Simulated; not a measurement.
# Ba2Si2Zn2, a composed functional: a self-consistent calculation at fixed positions

Program: an electronic-structure code (development build), plane waves with its own PAW datasets. The cell is strained, with displaced atoms. It was generated, and needn't be a real material.

## Input

Lengths are in Å, energies in eV and positions fractional. Keys for the starting density, mixing and convergence are left out.

```yaml
crystal:
  lattice:
    - [2.218197, 3.805359, -0.002945]
    - [-2.189014, 3.78851, -0.002036]
    - [-0.002007, -0.006347, 9.658263]
  atoms:
    - { symbol: Ba, position: [0.066953, 0.024322, 0.012929] }
    - { symbol: Ba, position: [0.011616, 0.019789, 0.500912] }
    - { symbol: Si, position: [0.329659, 0.290911, 0.264496] }
    - { symbol: Si, position: [0.667457, 0.657441, 0.750047] }
    - { symbol: Zn, position: [0.328942, 0.34499, 0.75862] }
    - { symbol: Zn, position: [0.650079, 0.748144, 0.230732] }
kpoints:
  mp_grid: { grid: [5, 5, 2], shift: [0.5, 0.5, 0.0] }
magnetization:
  spin_polarized: false
scf:
  occupations: { method: fermi_dirac }
  lower_state_search: "off"
hamiltonian:
  pseudopotentials: { kind: paw }
  xc: { exchange: { b88: 0.15, pbe: 0.85 }, correlation: lyp }
basis:
  ecutwfc: 420
```

## Result

- Free energy: -19813.0544 eV per cell, -3302.1757 eV per atom (its zero depends on the PAW datasets)
- Energy extrapolated to zero smearing: -19813.0207 eV per cell
- Valence electrons: 52
- k-points at the start of the run: 26
- Spin: not polarised

Electrons near each atom are the smooth valence density's integral over a sphere (radii in Å: Ba 1.40, Si 1.40, Zn 1.40). The spheres may overlap, only waves up to 11 Å⁻¹ are summed, and the values aren't ionic charges.

| Atom | Electrons |
|---|---|
| Ba 1 | 7.41 |
| Ba 2 | 7.39 |
| Si 3 | 3.47 |
| Si 4 | 3.25 |
| Zn 5 | 11.33 |
| Zn 6 | 11.51 |

Long-wave Fourier components of the smooth valence density, as the integral over the cell of the density times exp(-iG·r), in electrons:

| h k l | d, Å | Re | Im |
|---|---|---|---|
| 0 0 1 | 9.658 | 1.66 | -0.57 |
| 0 0 2 | 4.829 | -13.0 | -1.98 |
| 1 0 0 | 3.824 | -2.59 | -3.08 |
| 0 1 0 | 3.799 | 2.78 | -0.02 |
| 1 1 0 | 3.797 | -5.29 | -1.30 |
| 1 0 -1 | 3.557 | -13.5 | -1.56 |
| 1 0 1 | 3.555 | 11.1 | -0.20 |
| 0 1 -1 | 3.536 | -13.8 | 6.65 |
| 1 1 -1 | 3.535 | 9.44 | -5.16 |
| 0 1 1 | 3.535 | 13.2 | -5.17 |
| 1 1 1 | 3.532 | -12.7 | 1.40 |
| 0 0 3 | 3.219 | -4.33 | -1.35 |
| 1 0 -2 | 3.000 | 14.0 | -0.93 |
| 1 0 2 | 2.997 | 18.8 | -0.72 |

This state isn't known to be the ground state.
